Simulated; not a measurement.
# EuCo2Al9, PBE: a self-consistent calculation at fixed positions

Program: an electronic-structure code (development build), plane waves with its own PAW datasets. The cell is strained, with displaced atoms. It was generated, and needn't be a real material.

## Input

Lengths are in Å, energies in eV and positions fractional. Keys for the starting density, mixing and convergence are left out.

```yaml
crystal:
  lattice:
    - [7.852672, 0.122556, -0.071224]
    - [-3.8202, 6.691724, -0.157185]
    - [-0.0353, -0.110335, 3.726564]
  atoms:
    - { symbol: Eu, position: [0.002368, 0.003155, 0.037199] }
    - { symbol: Co, position: [0.336358, 0.663829, 0.976369] }
    - { symbol: Co, position: [0.657099, 0.313339, 0.982464] }
    - { symbol: Al, position: [0.517007, 0.000997, 0.009018] }
    - { symbol: Al, position: [0.512609, 0.505241, 0.063745] }
    - { symbol: Al, position: [0.020428, 0.528336, 0.019037] }
    - { symbol: Al, position: [0.168616, 0.431107, 0.533897] }
    - { symbol: Al, position: [0.788931, 0.196011, 0.497873] }
    - { symbol: Al, position: [0.576957, 0.823067, 0.488567] }
    - { symbol: Al, position: [0.77684, 0.58372, 0.517254] }
    - { symbol: Al, position: [0.225268, 0.782882, 0.521239] }
    - { symbol: Al, position: [0.428623, 0.236826, 0.462743] }
kpoints:
  mp_grid: { grid: [3, 3, 5], shift: [0.0, 0.0, 0.0] }
magnetization:
  spin_polarized: false
scf:
  occupations: { method: fermi_dirac }
  lower_state_search: "off"
hamiltonian:
  pseudopotentials: { kind: paw }
  xc: pbe
basis:
  ecutwfc: 420
```

## Result

- Free energy: -23851.7125 eV per cell, -1987.6427 eV per atom (its zero depends on the PAW datasets)
- Energy extrapolated to zero smearing: -23851.2437 eV per cell
- Valence electrons: 78
- k-points at the start of the run: 23
- Spin: not polarised

Electrons near each atom are the smooth valence density's integral over a sphere (radii in Å: Eu 1.40, Co 1.39, Al 1.40). The spheres may overlap, only waves up to 11 Å⁻¹ are summed, and the values aren't ionic charges.

| Atom | Electrons |
|---|---|
| Eu 1 | 14.72 |
| Co 2 | 17.52 |
| Co 3 | 17.33 |
| Al 4 | 2.81 |
| Al 5 | 2.55 |
| Al 6 | 2.59 |
| Al 7 | 2.45 |
| Al 8 | 2.36 |
| Al 9 | 2.45 |
| Al 10 | 2.22 |
| Al 11 | 2.44 |
| Al 12 | 2.29 |

Long-wave Fourier components of the smooth valence density, as its integral over the cell times exp(-iG·r), in electrons:

| h k l | d, Å | Re | Im |
|---|---|---|---|
| 1 0 0 | 6.875 | -6.14 | -0.17 |
| 0 1 0 | 6.742 | -3.38 | -0.85 |
| 1 -1 0 | 6.695 | -6.25 | 1.66 |
| 1 1 0 | 3.953 | 38.1 | 2.81 |
| 2 -1 0 | 3.924 | 38.3 | -0.08 |
| 1 -2 0 | 3.850 | 37.8 | -2.07 |
| 0 0 1 | 3.721 | 35.5 | 0.48 |
| 2 0 0 | 3.438 | -0.13 | -1.78 |
| 0 2 0 | 3.371 | -4.46 | -2.84 |
| 2 -2 0 | 3.348 | -1.59 | -0.22 |
| 0 1 -1 | 3.341 | -1.38 | 2.94 |
| 1 0 -1 | 3.336 | -4.82 | 3.20 |
| 1 -1 1 | 3.272 | -4.13 | -4.04 |
| 1 -1 -1 | 3.234 | -2.77 | 4.86 |

This state isn't known to be the ground state.
